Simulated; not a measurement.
# VF3K, PBE +U: a self-consistent calculation at fixed positions

Program: an electronic-structure code (development build), plane waves with its own PAW datasets. The cell is a known structure type with other elements put in, at an estimated volume. It was generated, and needn't be a real material.

## Input

Lengths are in Å, energies in eV and positions fractional. Keys for the starting density, mixing and convergence are left out.

```yaml
crystal:
  lattice:
    - [4.22085761, 0.0, 0.0]
    - [0.0, 4.22085761, 0.0]
    - [0.0, 0.0, 4.22085761]
  atoms:
    - { symbol: V, position: [0.0, 0.0, 0.0], spin: 3.0 }
    - { symbol: F, position: [0.5, 0.0, 0.0] }
    - { symbol: F, position: [0.0, 0.5, 0.0] }
    - { symbol: F, position: [0.0, 0.0, 0.5] }
    - { symbol: K, position: [0.5, 0.5, 0.5] }
kpoints:
  mp_grid: { grid: [4, 4, 4], shift: [0.0, 0.0, 0.0] }
magnetization:
  spin_polarized: true
scf:
  occupations: { method: fermi_dirac }
hamiltonian:
  pseudopotentials: { kind: paw }
  xc: pbe
  hubbard:
    projectors: all-electron-ortho-atomic
    sites: [{ species: V, l: d, u_eff: 5.21 }]
basis:
  ecutwfc: 420
```

## Result

- Free energy: -6878.8706 eV per cell, -1375.7741 eV per atom (its zero depends on the PAW datasets)
- Energy extrapolated to zero smearing: -6878.8706 eV per cell
- Valence electrons: 43
- k-points at the start of the run: 10
- Spin: collinear
- Total spin moment of the cell: about 3.0 μB

Electrons near each atom are the smooth valence density's integral over a sphere (radii in Å: V 1.40, F 0.96, K 1.40). The spheres may overlap, only waves up to 11 Å⁻¹ are summed, and the values aren't ionic charges. The spin moments are the program's own, from other spheres that don't overlap.

| Atom | Electrons | Spin moment, μB |
|---|---|---|
| V 1 | 12.08 | 2.29 |
| F 2 | 6.73 | 0.02 |
| F 3 | 6.73 | 0.02 |
| F 4 | 6.73 | 0.02 |
| K 5 | 7.81 | 0.00 |

Eigenvalues of the Hubbard occupation matrices (spin up; spin down):

- V 1 3d: 0.09 0.09 1.00 1.00 1.00; 0.03 0.03 0.03 0.08 0.08

Long-wave Fourier components of the smooth valence density, as its integral over the cell times exp(-iG·r), in electrons:

| h k l | d, Å | Re | Im |
|---|---|---|---|
| 0 0 1 | 4.221 | 9.86 | 0.00 |
| 0 1 0 | 4.221 | 9.86 | 0.00 |
| 1 0 0 | 4.221 | 9.86 | 0.00 |
| 0 1 1 | 2.985 | 7.82 | 0.00 |
| 0 1 -1 | 2.985 | 7.82 | 0.00 |
| 1 0 1 | 2.985 | 7.82 | 0.00 |
| 1 0 -1 | 2.985 | 7.82 | 0.00 |
| 1 1 0 | 2.985 | 7.82 | 0.00 |
| 1 -1 0 | 2.985 | 7.82 | 0.00 |
| 1 1 1 | 2.437 | -11.3 | 0.00 |
| 1 1 -1 | 2.437 | -11.3 | 0.00 |
| 1 -1 1 | 2.437 | -11.3 | 0.00 |
| 1 -1 -1 | 2.437 | -11.3 | 0.00 |
| 0 0 2 | 2.110 | 22.1 | 0.00 |

This state isn't known to be the ground state.
